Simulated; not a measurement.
# SeO4Zn, PBE: a self-consistent calculation at fixed positions

Program: an electronic-structure code (development build), plane waves with its own PAW datasets. The cell is a known structure type with other elements put in, then strained and with its atoms displaced. It was generated, and needn't be a real material.

## Input

Lengths are in Å, energies in eV and positions fractional. Keys for the starting density, mixing and convergence are left out.

```yaml
crystal:
  lattice:
    - [0.003537, 3.814229, 3.835194]
    - [3.635965, 0.010066, 3.828665]
    - [3.618887, 3.790623, 0.027143]
  atoms:
    - { symbol: Se, position: [0.997346, 0.0215, 0.991672] }
    - { symbol: O, position: [0.922353, 0.853776, 0.859548] }
    - { symbol: O, position: [0.871088, 0.869984, 0.368248] }
    - { symbol: O, position: [0.370865, 0.889386, 0.858399] }
    - { symbol: O, position: [0.865767, 0.384256, 0.875793] }
    - { symbol: Zn, position: [0.731642, 0.759675, 0.731131] }
kpoints:
  mp_grid: { grid: [4, 4, 4], shift: [0.5, 0.0, 0.0] }
magnetization:
  spin_polarized: false
scf:
  occupations: { method: fermi_dirac }
  lower_state_search: "off"
hamiltonian:
  pseudopotentials: { kind: paw }
  xc: pbe
basis:
  ecutwfc: 420
```

## Result

- Free energy: -11048.3035 eV per cell, -1841.3839 eV per atom (its zero depends on the PAW datasets)
- Energy extrapolated to zero smearing: -11048.3035 eV per cell
- Valence electrons: 52
- k-points at the start of the run: 32
- Spin: not polarised

Electrons near each atom are the smooth valence density's integral over a sphere (radii in Å: Se 1.40, O 0.95, Zn 1.40). The spheres may overlap, only waves up to 11 Å⁻¹ are summed, and the values aren't ionic charges.

| Atom | Electrons |
|---|---|
| Se 1 | 18.80 |
| O 2 | 5.89 |
| O 3 | 6.08 |
| O 4 | 6.10 |
| O 5 | 6.09 |
| Zn 6 | 15.16 |

Long-wave Fourier components of the smooth valence density, as its integral over the cell times exp(-iG·r), in electrons:

| h k l | d, Å | Re | Im |
|---|---|---|---|
| 1 1 1 | 4.338 | 22.4 | -17.1 |
| 1 0 0 | 4.333 | 19.6 | 16.3 |
| 0 1 0 | 4.324 | 20.0 | 16.0 |
| 0 0 1 | 4.298 | 18.2 | 18.3 |
| 1 1 0 | 3.818 | 2.78 | -1.93 |
| 1 0 1 | 3.797 | 4.60 | -1.40 |
| 0 1 1 | 3.626 | 1.35 | -1.53 |
| 2 1 1 | 2.704 | 17.6 | 3.76 |
| 0 1 -1 | 2.681 | 17.1 | -3.64 |
| 1 2 1 | 2.636 | 17.1 | -0.76 |
| 1 -1 0 | 2.627 | 16.7 | 0.16 |
| 1 0 -1 | 2.622 | 16.9 | -1.26 |
| 1 1 2 | 2.618 | 17.0 | 1.95 |
| 2 2 1 | 2.298 | 0.84 | 1.27 |

This state isn't known to be the ground state.
